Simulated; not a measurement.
# BiHgF3, r2SCAN0: a self-consistent calculation at fixed positions

Program: an electronic-structure code (development build), plane waves with its own PAW datasets. The cell is a known structure type with other elements put in, at an estimated volume. It was generated, and needn't be a real material.

## Input

Lengths are in Å, energies in eV and positions fractional. Keys for the starting density, mixing and convergence are left out.

```yaml
crystal:
  lattice:
    - [4.262549, 0.0, 0.0]
    - [0.0, 4.262549, 0.0]
    - [0.0, 0.0, 4.262549]
  atoms:
    - { symbol: Bi, position: [0.0, 0.0, 0.0] }
    - { symbol: Hg, position: [0.5, 0.5, 0.5] }
    - { symbol: F, position: [0.0, 0.5, 0.5] }
    - { symbol: F, position: [0.5, 0.0, 0.5] }
    - { symbol: F, position: [0.5, 0.5, 0.0] }
kpoints:
  mp_grid: { grid: [3, 3, 3], shift: [0, 0, 0] }
magnetization:
  spin_polarized: false
scf:
  occupations: { method: fermi_dirac }
hamiltonian:
  pseudopotentials: { kind: paw }
  xc: r2scan0
basis:
  ecutwfc: 500
```

## Result

The hybrid ran on the mesh above. Its free energy and density were then corrected to a 4×4×4 mesh, by adding the change that an r2SCAN run showed between the two meshes.

- Free energy: -28656.8896 eV per cell, -5731.3779 eV per atom (its zero depends on the PAW datasets)
- Valence electrons: 56
- k-points at the start of the run: 4
- Spin: not polarised

Electrons near each atom are the smooth valence density's integral over a sphere (radii in Å: Bi 1.40, Hg 1.40, F 0.96). The spheres may overlap, only waves up to 11 Å⁻¹ are summed, and the values aren't ionic charges.

| Atom | Electrons |
|---|---|
| Bi 1 | 12.45 |
| Hg 2 | 18.81 |
| F 3 | 6.78 |
| F 4 | 6.78 |
| F 5 | 6.78 |

Long-wave Fourier components of the smooth valence density, as its integral over the cell times exp(-iG·r), in electrons:

| h k l | d, Å | Re | Im |
|---|---|---|---|
| 0 0 1 | 4.263 | -11.4 | 0.00 |
| 0 1 0 | 4.263 | -11.4 | 0.00 |
| 1 0 0 | 4.263 | -11.4 | 0.00 |
| 0 1 1 | 3.014 | 14.9 | 0.00 |
| 0 1 -1 | 3.014 | 14.9 | 0.00 |
| 1 0 1 | 3.014 | 14.9 | 0.00 |
| 1 0 -1 | 3.014 | 14.9 | 0.00 |
| 1 1 0 | 3.014 | 14.9 | 0.00 |
| 1 -1 0 | 3.014 | 14.9 | 0.00 |
| 1 1 1 | 2.461 | 10.3 | 0.00 |
| 1 1 -1 | 2.461 | 10.3 | 0.00 |
| 1 -1 1 | 2.461 | 10.3 | 0.00 |
| 1 -1 -1 | 2.461 | 10.3 | 0.00 |
| 0 0 2 | 2.131 | 26.6 | 0.00 |

This state isn't known to be the ground state.
